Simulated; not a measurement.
# TlCs2F6Bi, r2SCAN: a self-consistent calculation at fixed positions

Program: an electronic-structure code (development build), plane waves with its own PAW datasets. The cell is strained, with displaced atoms. It was generated, and needn't be a real material.

## Input

Lengths are in Å, energies in eV and positions fractional. Keys for the starting density, mixing and convergence are left out.

```yaml
crystal:
  lattice:
    - [0.046782, 4.959707, 4.93355]
    - [4.895886, 0.070145, 4.910187]
    - [4.943708, 4.984165, 0.022324]
  atoms:
    - { symbol: Tl, position: [0.496069, 0.501536, 0.504374] }
    - { symbol: Cs, position: [0.243515, 0.251025, 0.251567] }
    - { symbol: Cs, position: [0.747482, 0.747164, 0.748933] }
    - { symbol: F, position: [0.775844, 0.223171, 0.227692] }
    - { symbol: F, position: [0.235677, 0.774318, 0.227983] }
    - { symbol: F, position: [0.237452, 0.773199, 0.765945] }
    - { symbol: F, position: [0.772734, 0.232156, 0.766906] }
    - { symbol: F, position: [0.228122, 0.231422, 0.769407] }
    - { symbol: F, position: [0.779737, 0.762427, 0.221963] }
    - { symbol: Bi, position: [0.996684, 0.000642, 0.005532] }
kpoints:
  mp_grid: { grid: [3, 3, 3], shift: [0.0, 0.0, 0.0] }
magnetization:
  spin_polarized: false
scf:
  occupations: { method: fermi_dirac }
  lower_state_search: "off"
hamiltonian:
  pseudopotentials: { kind: paw }
  xc: r2scan
basis:
  ecutwfc: 500
```

## Result

- Free energy: -40108.6315 eV per cell, -4010.8631 eV per atom (its zero depends on the PAW datasets)
- Energy extrapolated to zero smearing: -40108.6315 eV per cell
- Valence electrons: 88
- k-points at the start of the run: 14
- Spin: not polarised

Electrons near each atom are the smooth valence density's integral over a sphere (radii in Å: Tl 1.40, Cs 1.40, F 0.96, Bi 1.40). The spheres may overlap, only waves up to 11 Å⁻¹ are summed, and the values aren't ionic charges.

| Atom | Electrons |
|---|---|
| Tl 1 | 11.16 |
| Cs 2 | 6.66 |
| Cs 3 | 6.66 |
| F 4 | 6.72 |
| F 5 | 6.70 |
| F 6 | 6.70 |
| F 7 | 6.70 |
| F 8 | 6.70 |
| F 9 | 6.71 |
| Bi 10 | 12.62 |

Long-wave Fourier components of the smooth valence density, as its integral over the cell times exp(-iG·r), in electrons:

| h k l | d, Å | Re | Im |
|---|---|---|---|
| 1 1 1 | 5.728 | 6.40 | -0.10 |
| 0 0 1 | 5.694 | 6.43 | 0.02 |
| 1 0 0 | 5.656 | 6.79 | -0.20 |
| 0 1 0 | 5.620 | 6.31 | 0.08 |
| 1 0 1 | 4.936 | 23.2 | -0.61 |
| 1 1 0 | 4.910 | 23.2 | -1.00 |
| 0 1 1 | 4.896 | 23.3 | -0.66 |
| 1 1 2 | 3.510 | 13.6 | 0.12 |
| 2 1 1 | 3.498 | 13.6 | 0.67 |
| 1 0 -1 | 3.468 | 13.6 | 1.91 |
| 1 2 1 | 3.466 | 13.5 | -1.16 |
| 0 1 -1 | 3.465 | 13.4 | 0.88 |
| 1 -1 0 | 3.443 | 13.3 | 0.80 |
| 2 1 2 | 2.996 | 0.19 | -0.01 |

This state isn't known to be the ground state.
